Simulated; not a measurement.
# Ti2Sb2, r2SCAN: a self-consistent calculation at fixed positions

Program: an electronic-structure code (development build), plane waves with its own PAW datasets. The cell is a known structure type with other elements put in, at an estimated volume. It was generated, and needn't be a real material.

## Input

Lengths are in Å, energies in eV and positions fractional. Keys for the starting density, mixing and convergence are left out.

```yaml
crystal:
  lattice:
    - [5.66821612, 2.83410806, 2.83410806]
    - [2.83410806, 5.66821612, 2.83410806]
    - [2.83410806, 2.83410806, 5.66821612]
  symmetry: { detect: false, time_reversal: true }
  atoms:
    - { symbol: Ti, position: [0.0, 0.0, 0.0], spin: 1.0 }
    - { symbol: Ti, position: [0.5, 0.5, 0.5], spin: -1.0 }
    - { symbol: Sb, position: [0.25, 0.25, 0.25] }
    - { symbol: Sb, position: [0.75, 0.75, 0.75] }
kpoints:
  mp_grid: { grid: [5, 5, 5], shift: [0.0, 0.0, 0.0] }
magnetization:
  spin_polarized: true
scf:
  occupations: { method: fermi_dirac, width: 0.0248 }
hamiltonian:
  pseudopotentials: { kind: paw }
  xc: r2scan
basis:
  ecutwfc: 500
```

## Result

- Free energy: -18008.6080 eV per cell, -4502.1520 eV per atom (its zero depends on the PAW datasets)
- Energy extrapolated to zero smearing: -18008.6028 eV per cell
- Valence electrons: 54
- k-points at the start of the run: 63
- Spin: collinear
- Total spin moment of the cell: about 0.0 μB

Electrons near each atom are the smooth valence density's integral over a sphere (radii in Å: Ti 1.40, Sb 1.40). The spheres may overlap, only waves up to 11 Å⁻¹ are summed, and the values aren't ionic charges. The spin moments are the program's own, from other spheres that don't overlap.

| Atom | Electrons | Spin moment, μB |
|---|---|---|
| Ti 1 | 10.72 | 0.82 |
| Ti 2 | 10.72 | -0.81 |
| Sb 3 | 13.32 | 0.00 |
| Sb 4 | 13.32 | 0.00 |

Long-wave Fourier components of the smooth valence density, as the integral over the cell of the density times exp(-iG·r), in electrons:

| h k l | d, Å | Re | Im |
|---|---|---|---|
| 2 2 2 | 3.272 | -3.68 | 0.00 |
| 0 1 1 | 3.272 | -3.65 | 0.00 |
| 1 0 1 | 3.272 | -3.65 | 0.00 |
| 1 1 0 | 3.272 | -3.65 | 0.00 |
| 1 1 2 | 2.834 | 30.7 | 0.00 |
| 1 2 1 | 2.834 | 30.7 | 0.00 |
| 2 1 1 | 2.834 | 30.7 | 0.00 |
| 2 3 3 | 2.004 | 21.4 | 0.00 |
| 3 2 3 | 2.004 | 21.4 | 0.00 |
| 0 1 -1 | 2.004 | 21.4 | 0.00 |
| 1 0 -1 | 2.004 | 21.4 | 0.00 |
| 1 -1 0 | 2.004 | 21.4 | 0.00 |
| 3 3 2 | 2.004 | 21.4 | 0.00 |
| 3 3 4 | 1.709 | -1.69 | 0.00 |

This state isn't known to be the ground state.
